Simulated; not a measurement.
# Mg2In4S8, a composed functional: a self-consistent calculation at fixed positions

Program: an electronic-structure code (development build), plane waves with its own PAW datasets. The cell matches entry 9012321 of the Crystallography Open Database, at 1.036 times its volume per atom.

## Input

Lengths are in Å, energies in eV and positions fractional. Keys for the starting density, mixing and convergence are left out.

```yaml
crystal:
  lattice:
    - [0.0, 5.406345, 5.406345]
    - [5.406345, 0.0, 5.406345]
    - [5.406345, 5.406345, 0.0]
  atoms:
    - { symbol: Mg, position: [0.0, 0.0, 0.0] }
    - { symbol: Mg, position: [0.25, 0.25, 0.25] }
    - { symbol: In, position: [0.625, 0.625, 0.625] }
    - { symbol: In, position: [0.125, 0.625, 0.625] }
    - { symbol: In, position: [0.625, 0.625, 0.125] }
    - { symbol: In, position: [0.625, 0.125, 0.625] }
    - { symbol: S, position: [0.384, 0.384, 0.384] }
    - { symbol: S, position: [0.402, 0.866, 0.866] }
    - { symbol: S, position: [0.384, 0.384, 0.848] }
    - { symbol: S, position: [0.866, 0.402, 0.866] }
    - { symbol: S, position: [0.848, 0.384, 0.384] }
    - { symbol: S, position: [0.866, 0.866, 0.866] }
    - { symbol: S, position: [0.384, 0.848, 0.384] }
    - { symbol: S, position: [0.866, 0.866, 0.402] }
kpoints:
  mp_grid: { grid: [3, 3, 3], shift: [0.0, 0.0, 0.0] }
magnetization:
  spin_polarized: false
scf:
  occupations: { method: gaussian, width: 0.0155 }
  lower_state_search: "off"
hamiltonian:
  pseudopotentials: { kind: paw }
  xc: { exchange: rpw86, correlation: lyp }
basis:
  ecutwfc: 420
```

## Result

- Free energy: -33790.5620 eV per cell, -2413.6116 eV per atom (its zero depends on the PAW datasets)
- Energy extrapolated to zero smearing: -33790.5620 eV per cell
- Valence electrons: 120
- k-points at the start of the run: 4
- Spin: not polarised

Electrons near each atom are the smooth valence density's integral over a sphere (radii in Å: Mg 1.40, In 1.40, S 1.32). The spheres may overlap, only waves up to 11 Å⁻¹ are summed, and the values aren't ionic charges.

| Atom | Electrons |
|---|---|
| Mg 1 | 8.95 |
| Mg 2 | 8.95 |
| In 3 | 11.45 |
| In 4 | 11.45 |
| In 5 | 11.45 |
| In 6 | 11.45 |
| S 7 | 5.42 |
| S 8 | 5.42 |
| S 9 | 5.42 |
| S 10 | 5.42 |
| S 11 | 5.42 |
| S 12 | 5.42 |
| S 13 | 5.42 |
| S 14 | 5.42 |

Long-wave Fourier components of the smooth valence density, as its integral over the cell times exp(-iG·r), in electrons:

| h k l | d, Å | Re | Im |
|---|---|---|---|
| 0 0 1 | 6.243 | -9.20 | 9.20 |
| 0 1 0 | 6.243 | -9.20 | 9.20 |
| 1 0 0 | 6.243 | -9.20 | 9.20 |
| 1 1 1 | 6.243 | -9.20 | -9.20 |
| 1 2 1 | 3.823 | 15.8 | 0.00 |
| 2 1 1 | 3.823 | 15.8 | 0.00 |
| 0 1 -1 | 3.823 | 15.8 | 0.00 |
| 1 0 -1 | 3.823 | 15.8 | 0.00 |
| 1 1 2 | 3.823 | 15.8 | 0.00 |
| 1 -1 0 | 3.823 | 15.8 | 0.00 |
| 0 1 2 | 3.260 | 18.2 | 18.2 |
| 0 2 1 | 3.260 | 18.2 | 18.2 |
| 1 0 2 | 3.260 | 18.2 | 18.2 |
| 1 1 -1 | 3.260 | 18.2 | -18.2 |

This state isn't known to be the ground state.
